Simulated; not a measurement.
# S2Au2As2O2P, a composed functional: a self-consistent calculation at fixed positions

Program: an electronic-structure code (development build), plane waves with its own PAW datasets. The cell is a crystal's, with a point defect. It was generated, and needn't be a real material.

## Input

Lengths are in Å, energies in eV and positions fractional. Keys for the starting density, mixing and convergence are left out.

```yaml
crystal:
  lattice:
    - [4.090381, 0.07855, 0.001027]
    - [0.078307, 4.079862, -0.065021]
    - [0.002045, -0.129864, 8.038033]
  atoms:
    - { symbol: S, position: [0.253845, 0.263318, 0.133487] }
    - { symbol: S, position: [0.748244, 0.754012, 0.858848] }
    - { symbol: Au, position: [0.716569, 0.239286, 0.488439] }
    - { symbol: Au, position: [0.260859, 0.744947, 0.508659] }
    - { symbol: As, position: [0.26011, 0.216364, 0.669302] }
    - { symbol: As, position: [0.770974, 0.773557, 0.319682] }
    - { symbol: O, position: [0.76013, 0.246086, 0.993819] }
    - { symbol: O, position: [0.208324, 0.741834, 0.001093] }
    - { symbol: P, position: [0.750101, 0.248302, 0.779552] }
kpoints:
  mp_grid: { grid: [5, 5, 3], shift: [0.5, 0.0, 0.5] }
magnetization:
  spin_polarized: false
scf:
  occupations: { method: fermi_dirac }
  lower_state_search: "off"
hamiltonian:
  pseudopotentials: { kind: paw }
  xc: { exchange: { slater: 0.65, rpw86: 0.35 }, correlation: vwn5 }
basis:
  ecutwfc: 420
```

## Result

- Free energy: -39352.1342 eV per cell, -4372.4594 eV per atom (its zero depends on the PAW datasets)
- Energy extrapolated to zero smearing: -39352.0511 eV per cell
- Valence electrons: 97
- k-points at the start of the run: 38
- Spin: not polarised

Electrons near each atom are the smooth valence density's integral over a sphere (radii in Å: S 1.32, Au 1.40, As 1.40, O 0.95, P 1.39). The spheres may overlap, only waves up to 11 Å⁻¹ are summed, and the values aren't ionic charges.

| Atom | Electrons |
|---|---|
| S 1 | 4.83 |
| S 2 | 5.48 |
| Au 3 | 18.40 |
| Au 4 | 18.25 |
| As 5 | 14.93 |
| As 6 | 14.22 |
| O 7 | 5.62 |
| O 8 | 5.33 |
| P 9 | 6.18 |

Long-wave Fourier components of the smooth valence density, as its integral over the cell times exp(-iG·r), in electrons:

| h k l | d, Å | Re | Im |
|---|---|---|---|
| 0 0 1 | 8.035 | -28.6 | 3.77 |
| 1 0 0 | 4.088 | -1.71 | 2.61 |
| 0 1 0 | 4.076 | 4.40 | -2.52 |
| 0 0 2 | 4.018 | 21.0 | 0.77 |
| 0 1 -1 | 3.683 | -18.1 | -0.71 |
| 1 0 1 | 3.646 | 18.7 | -0.23 |
| 1 0 -1 | 3.642 | -8.98 | 3.32 |
| 0 1 1 | 3.589 | 12.7 | 0.85 |
| 1 1 0 | 2.943 | 8.44 | 5.47 |
| 0 1 -2 | 2.908 | 14.8 | 0.47 |
| 1 0 2 | 2.868 | -26.1 | -1.59 |
| 1 0 -2 | 2.863 | 21.6 | -4.06 |
| 1 -1 0 | 2.833 | -8.36 | -3.21 |
| 0 1 2 | 2.816 | -17.7 | -0.09 |

This state isn't known to be the ground state.
